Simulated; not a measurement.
# O6Ga2Sn2, PBEsol: a self-consistent calculation at fixed positions

Program: an electronic-structure code (development build), plane waves with its own PAW datasets. The cell is a known structure type with other elements put in, at an estimated volume, with no exact symmetry. It was generated, and needn't be a real material.

## Input

Lengths are in Å, energies in eV and positions fractional. Keys for the starting density, mixing and convergence are left out.

```yaml
crystal:
  lattice:
    - [1.58392846, 2.82951893, 0.0121775]
    - [-1.66385434, 2.87566441, 0.02856601]
    - [-0.05960921, 0.08555711, 11.95910843]
  atoms:
    - { symbol: O, position: [0.332692, 0.304388, 0.084246] }
    - { symbol: O, position: [0.7137, 0.630619, 0.59761] }
    - { symbol: O, position: [0.360234, 0.377862, 0.409436] }
    - { symbol: O, position: [0.528059, 0.710119, 0.906792] }
    - { symbol: O, position: [0.024293, 0.958811, 0.244592] }
    - { symbol: O, position: [0.975351, 0.028502, 0.748776] }
    - { symbol: Ga, position: [0.277801, 0.336377, 0.27945] }
    - { symbol: Ga, position: [0.648094, 0.638014, 0.749764] }
    - { symbol: Sn, position: [0.053655, 0.971965, 0.02925] }
    - { symbol: Sn, position: [0.931912, 0.998301, 0.515961] }
kpoints:
  mp_grid: { grid: [6, 6, 2], shift: [0.5, 0.0, 0.0] }
magnetization:
  spin_polarized: false
scf:
  occupations: { method: fermi_dirac }
  lower_state_search: "off"
hamiltonian:
  pseudopotentials: { kind: paw }
  xc: pbesol
basis:
  ecutwfc: 420
```

## Result

- Free energy: -22746.9393 eV per cell, -2274.6939 eV per atom (its zero depends on the PAW datasets)
- Energy extrapolated to zero smearing: -22746.8965 eV per cell
- Valence electrons: 90
- k-points at the start of the run: 36
- Spin: not polarised

Electrons near each atom are the smooth valence density's integral over a sphere (radii in Å: O 0.95, Ga 1.40, Sn 1.40). The spheres may overlap, only waves up to 11 Å⁻¹ are summed, and the values aren't ionic charges.

| Atom | Electrons |
|---|---|
| O 1 | 5.84 |
| O 2 | 5.86 |
| O 3 | 5.93 |
| O 4 | 5.70 |
| O 5 | 5.76 |
| O 6 | 5.82 |
| Ga 7 | 13.85 |
| Ga 8 | 13.63 |
| Sn 9 | 12.88 |
| Sn 10 | 12.69 |

Long-wave Fourier components of the smooth valence density, as its integral over the cell times exp(-iG·r), in electrons:

| h k l | d, Å | Re | Im |
|---|---|---|---|
| 0 0 1 | 11.958 | -2.12 | -0.34 |
| 0 0 2 | 5.979 | -1.71 | -2.69 |
| 0 0 3 | 3.986 | 4.95 | -3.97 |
| 0 0 4 | 2.989 | 26.0 | -13.7 |
| 0 1 0 | 2.856 | 5.24 | 1.21 |
| 1 1 0 | 2.852 | 9.65 | -0.71 |
| 1 0 0 | 2.788 | 5.95 | -3.05 |
| 0 1 1 | 2.788 | -16.0 | 0.95 |
| 1 1 1 | 2.783 | 24.3 | -2.57 |
| 0 1 -1 | 2.768 | 23.0 | 4.10 |
| 1 1 -1 | 2.765 | -20.5 | -10.9 |
| 1 0 -1 | 2.716 | 21.8 | -2.47 |
| 1 0 1 | 2.714 | -25.3 | -11.5 |
| 0 1 2 | 2.593 | 13.3 | -4.91 |

This state isn't known to be the ground state.
